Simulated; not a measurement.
# Ni4Yb2, r2SCAN: a self-consistent calculation at fixed positions

Program: an electronic-structure code (development build), plane waves with its own PAW datasets. The cell matches entry 1538937 of the Crystallography Open Database, at 0.983 times its volume per atom.

## Input

Lengths are in Å, energies in eV and positions fractional. Keys for the starting density, mixing and convergence are left out.

```yaml
crystal:
  lattice:
    - [0.0, 3.52905979, 3.52905979]
    - [3.52905979, 0.0, 3.52905979]
    - [3.52905979, 3.52905979, 0.0]
  atoms:
    - { symbol: Ni, position: [0.625, 0.625, 0.625] }
    - { symbol: Ni, position: [0.125, 0.625, 0.625] }
    - { symbol: Ni, position: [0.625, 0.625, 0.125] }
    - { symbol: Ni, position: [0.625, 0.125, 0.625] }
    - { symbol: Yb, position: [0.0, 0.0, 0.0] }
    - { symbol: Yb, position: [0.25, 0.25, 0.25] }
kpoints:
  mp_grid: { grid: [5, 5, 5], shift: [0.0, 0.0, 0.0] }
magnetization:
  spin_polarized: false
scf:
  occupations: { method: fermi_dirac }
  lower_state_search: standard
hamiltonian:
  pseudopotentials: { kind: paw }
  xc: r2scan
basis:
  ecutwfc: 500
```

## Result

- Free energy: -50994.8987 eV per cell, -8499.1498 eV per atom (its zero depends on the PAW datasets)
- Energy extrapolated to zero smearing: -50994.7015 eV per cell
- Valence electrons: 120
- k-points at the start of the run: 10
- Spin: not polarised

Electrons near each atom are the smooth valence density's integral over a sphere (radii in Å: Ni 1.38, Yb 1.40). The spheres may overlap, only waves up to 11 Å⁻¹ are summed, and the values aren't ionic charges.

| Atom | Electrons |
|---|---|
| Ni 1 | 17.85 |
| Ni 2 | 17.85 |
| Ni 3 | 17.85 |
| Ni 4 | 17.85 |
| Yb 5 | 22.12 |
| Yb 6 | 22.12 |

Long-wave Fourier components of the smooth valence density, as its integral over the cell times exp(-iG·r), in electrons:

| h k l | d, Å | Re | Im |
|---|---|---|---|
| 1 1 1 | 4.075 | -2.65 | -2.65 |
| 0 0 1 | 4.075 | -2.65 | 2.65 |
| 0 1 0 | 4.075 | -2.65 | 2.65 |
| 1 0 0 | 4.075 | -2.65 | 2.65 |
| 1 1 2 | 2.495 | 29.0 | 0.00 |
| 1 2 1 | 2.495 | 29.0 | 0.00 |
| 1 -1 0 | 2.495 | 29.0 | 0.00 |
| 2 1 1 | 2.495 | 29.0 | 0.00 |
| 0 1 -1 | 2.495 | 29.0 | 0.00 |
| 1 0 -1 | 2.495 | 29.0 | 0.00 |
| 0 2 1 | 2.128 | 28.2 | 28.2 |
| 1 2 2 | 2.128 | 28.2 | -28.2 |
| 2 0 1 | 2.128 | 28.2 | 28.2 |
| 2 1 2 | 2.128 | 28.2 | -28.2 |

This state isn't known to be the ground state.
